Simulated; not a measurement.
# H8Na2Ga2Sn, r2SCAN: a self-consistent calculation at fixed positions

Program: an electronic-structure code (development build), plane waves with its own PAW datasets. The cell is a crystal's, with a point defect. It was generated, and needn't be a real material.

## Input

Lengths are in Å, energies in eV and positions fractional. Keys for the starting density, mixing and convergence are left out.

```yaml
crystal:
  lattice:
    - [3.705982, 3.527491, -0.107715]
    - [3.650689, -3.467346, -0.028223]
    - [0.136358, 0.086732, -7.852967]
  atoms:
    - { symbol: H, position: [0.179837, 0.191382, 0.75461] }
    - { symbol: H, position: [0.82405, 0.796839, 0.254406] }
    - { symbol: H, position: [0.19365, 0.176761, 0.248011] }
    - { symbol: H, position: [0.796267, 0.826173, 0.750348] }
    - { symbol: H, position: [0.688711, 0.305377, 0.570871] }
    - { symbol: H, position: [0.306279, 0.691683, 0.071223] }
    - { symbol: H, position: [0.302988, 0.686416, 0.428571] }
    - { symbol: H, position: [0.68768, 0.305721, 0.924647] }
    - { symbol: Na, position: [0.356265, 0.651273, 0.750799] }
    - { symbol: Na, position: [0.646495, 0.35013, 0.247956] }
    - { symbol: Ga, position: [0.841848, 0.162974, 0.748723] }
    - { symbol: Ga, position: [0.153935, 0.841011, 0.254005] }
    - { symbol: Sn, position: [0.798146, 0.860335, 0.483945] }
kpoints:
  mp_grid: { grid: [4, 4, 3], shift: [0.0, 0.5, 0.5] }
magnetization:
  spin_polarized: false
scf:
  occupations: { method: fermi_dirac }
  lower_state_search: "off"
hamiltonian:
  pseudopotentials: { kind: paw }
  xc: r2scan
basis:
  ecutwfc: 500
```

## Result

- Free energy: -16720.3237 eV per cell, -1286.1787 eV per atom (its zero depends on the PAW datasets)
- Energy extrapolated to zero smearing: -16720.2866 eV per cell
- Valence electrons: 66
- k-points at the start of the run: 24
- Spin: not polarised

Electrons near each atom are the smooth valence density's integral over a sphere (radii in Å: H 0.66, Na 1.40, Ga 1.40, Sn 1.40). The spheres may overlap, only waves up to 11 Å⁻¹ are summed, and the values aren't ionic charges.

| Atom | Electrons |
|---|---|
| H 1 | 0.63 |
| H 2 | 0.71 |
| H 3 | 0.63 |
| H 4 | 0.66 |
| H 5 | 0.62 |
| H 6 | 0.63 |
| H 7 | 0.61 |
| H 8 | 0.64 |
| Na 9 | 8.15 |
| Na 10 | 8.16 |
| Ga 11 | 12.24 |
| Ga 12 | 12.29 |
| Sn 13 | 12.46 |

Long-wave Fourier components of the smooth valence density, as its integral over the cell times exp(-iG·r), in electrons:

| h k l | d, Å | Re | Im |
|---|---|---|---|
| 0 0 1 | 7.848 | -12.9 | -1.26 |
| 1 0 0 | 5.107 | 6.31 | 11.0 |
| 0 1 0 | 5.028 | 10.0 | 8.50 |
| 1 0 1 | 4.362 | -9.91 | -10.6 |
| 0 1 1 | 4.250 | 1.35 | -8.95 |
| 0 1 -1 | 4.218 | -15.0 | -7.42 |
| 1 0 -1 | 4.203 | 2.99 | -8.90 |
| 0 0 2 | 3.924 | -26.3 | 2.34 |
| 1 1 0 | 3.676 | 30.0 | 7.73 |
| 1 -1 0 | 3.496 | -2.50 | 3.32 |
| 1 1 1 | 3.376 | 6.44 | -6.95 |
| 1 1 -1 | 3.284 | 2.69 | -7.80 |
| 1 -1 1 | 3.220 | -37.4 | -4.39 |
| 1 0 2 | 3.175 | -2.36 | 8.60 |

This state isn't known to be the ground state.
